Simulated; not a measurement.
# O6C2TeMg, Hartree-Fock: a self-consistent calculation at fixed positions

Program: an electronic-structure code (development build), plane waves with its own PAW datasets. The cell is a known structure type with other elements put in, at an estimated volume. It was generated, and needn't be a real material.

## Input

Lengths are in Å, energies in eV and positions fractional. Keys for the starting density, mixing and convergence are left out.

```yaml
crystal:
  lattice:
    - [0.0, 3.516019, 3.516019]
    - [3.516019, 0.0, 3.516019]
    - [3.516019, 3.516019, 0.0]
  atoms:
    - { symbol: O, position: [0.7393, 0.2607, 0.2607] }
    - { symbol: O, position: [0.2607, 0.7393, 0.2607] }
    - { symbol: O, position: [0.2607, 0.7393, 0.7393] }
    - { symbol: O, position: [0.7393, 0.2607, 0.7393] }
    - { symbol: O, position: [0.2607, 0.2607, 0.7393] }
    - { symbol: O, position: [0.7393, 0.7393, 0.2607] }
    - { symbol: C, position: [0.25, 0.25, 0.25] }
    - { symbol: C, position: [0.75, 0.75, 0.75] }
    - { symbol: Te, position: [0.5, 0.5, 0.5] }
    - { symbol: Mg, position: [0.0, 0.0, 0.0] }
kpoints:
  mp_grid: { grid: [3, 3, 3], shift: [0, 0, 0] }
magnetization:
  spin_polarized: false
scf:
  occupations: { method: fermi_dirac }
hamiltonian:
  pseudopotentials: { kind: paw }
  xc: hf
basis:
  ecutwfc: 420
```

## Result

The hybrid ran on the mesh above. Its free energy and density were then corrected to a 5×5×5 mesh, by adding the change that a PBE run showed between the two meshes.

- Free energy: -12645.0326 eV per cell, -1264.5033 eV per atom (its zero depends on the PAW datasets)
- Valence electrons: 70
- k-points at the start of the run: 4
- Spin: not polarised

Electrons near each atom are the smooth valence density's integral over a sphere (radii in Å: O 0.95, C 1.06, Te 1.40, Mg 1.40). The spheres may overlap, only waves up to 11 Å⁻¹ are summed, and the values aren't ionic charges.

| Atom | Electrons |
|---|---|
| O 1 | 6.14 |
| O 2 | 6.14 |
| O 3 | 6.14 |
| O 4 | 6.14 |
| O 5 | 6.14 |
| O 6 | 6.14 |
| C 7 | 2.29 |
| C 8 | 2.29 |
| Te 9 | 19.25 |
| Mg 10 | 11.91 |

Long-wave Fourier components of the smooth valence density, as its integral over the cell times exp(-iG·r), in electrons:

| h k l | d, Å | Re | Im |
|---|---|---|---|
| 0 0 1 | 4.060 | -5.26 | 0.00 |
| 0 1 0 | 4.060 | -5.26 | 0.00 |
| 1 0 0 | 4.060 | -5.26 | 0.00 |
| 1 1 1 | 4.060 | -5.26 | 0.00 |
| 0 1 1 | 3.516 | 24.1 | 0.00 |
| 1 0 1 | 3.516 | 24.1 | 0.00 |
| 1 1 0 | 3.516 | 24.1 | 0.00 |
| 1 2 1 | 2.486 | 8.75 | 0.00 |
| 2 1 1 | 2.486 | 8.75 | 0.00 |
| 0 1 -1 | 2.486 | 8.75 | 0.00 |
| 1 0 -1 | 2.486 | 8.75 | 0.00 |
| 1 1 2 | 2.486 | 8.75 | 0.00 |
| 1 -1 0 | 2.486 | 8.75 | 0.00 |
| 0 1 2 | 2.120 | -0.11 | 0.00 |

This state isn't known to be the ground state.
